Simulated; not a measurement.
# PbSr3O, PBE: a self-consistent calculation at fixed positions

Program: an electronic-structure code (development build), plane waves with its own PAW datasets. The cell is strained, with displaced atoms. It was generated, and needn't be a real material.

## Input

Lengths are in Å, energies in eV and positions fractional. Keys for the starting density, mixing and convergence are left out.

```yaml
crystal:
  lattice:
    - [5.173121, -0.032241, -0.014908]
    - [-0.032241, 5.15273, 0.091799]
    - [-0.014908, 0.091799, 5.152816]
  atoms:
    - { symbol: Pb, position: [0.428621, 0.498496, 0.509514] }
    - { symbol: Sr, position: [0.517367, 0.008252, 0.985256] }
    - { symbol: Sr, position: [0.985002, 0.491815, 0.018844] }
    - { symbol: Sr, position: [0.010466, 0.952478, 0.516059] }
    - { symbol: O, position: [0.012384, 0.944632, 0.93598] }
kpoints:
  mp_grid: { grid: [4, 4, 4], shift: [0.0, 0.5, 0.5] }
magnetization:
  spin_polarized: false
scf:
  occupations: { method: fermi_dirac }
  lower_state_search: "off"
hamiltonian:
  pseudopotentials: { kind: paw }
  xc: pbe
basis:
  ecutwfc: 420
```

## Result

- Free energy: -23110.5622 eV per cell, -4622.1124 eV per atom (its zero depends on the PAW datasets)
- Energy extrapolated to zero smearing: -23110.5607 eV per cell
- Valence electrons: 50
- k-points at the start of the run: 32
- Spin: not polarised

Electrons near each atom are the smooth valence density's integral over a sphere (radii in Å: Pb 1.40, Sr 1.40, O 0.95). The spheres may overlap, only waves up to 11 Å⁻¹ are summed, and the values aren't ionic charges.

| Atom | Electrons |
|---|---|
| Pb 1 | 12.16 |
| Sr 2 | 8.06 |
| Sr 3 | 8.12 |
| Sr 4 | 8.23 |
| O 5 | 5.66 |

Long-wave Fourier components of the smooth valence density, as the integral over the cell of the density times exp(-iG·r), in electrons:

| h k l | d, Å | Re | Im |
|---|---|---|---|
| 1 0 0 | 5.173 | 2.66 | -4.34 |
| 0 0 1 | 5.150 | 1.05 | 3.44 |
| 0 1 0 | 5.150 | 0.91 | 3.21 |
| 0 1 1 | 3.708 | 7.22 | 2.58 |
| 1 -1 0 | 3.672 | 6.83 | -0.21 |
| 1 0 -1 | 3.660 | 6.74 | 4.13 |
| 1 0 1 | 3.640 | 7.53 | 5.95 |
| 1 1 0 | 3.627 | 7.33 | 6.73 |
| 0 1 -1 | 3.579 | 8.71 | -3.55 |
| 1 -1 -1 | 3.032 | -17.2 | -5.88 |
| 1 1 1 | 2.996 | -17.1 | -0.43 |
| 1 -1 1 | 2.950 | -15.3 | -0.58 |
| 1 1 -1 | 2.936 | -14.8 | -5.72 |
| 2 0 0 | 2.586 | 19.2 | 3.60 |

This state isn't known to be the ground state.
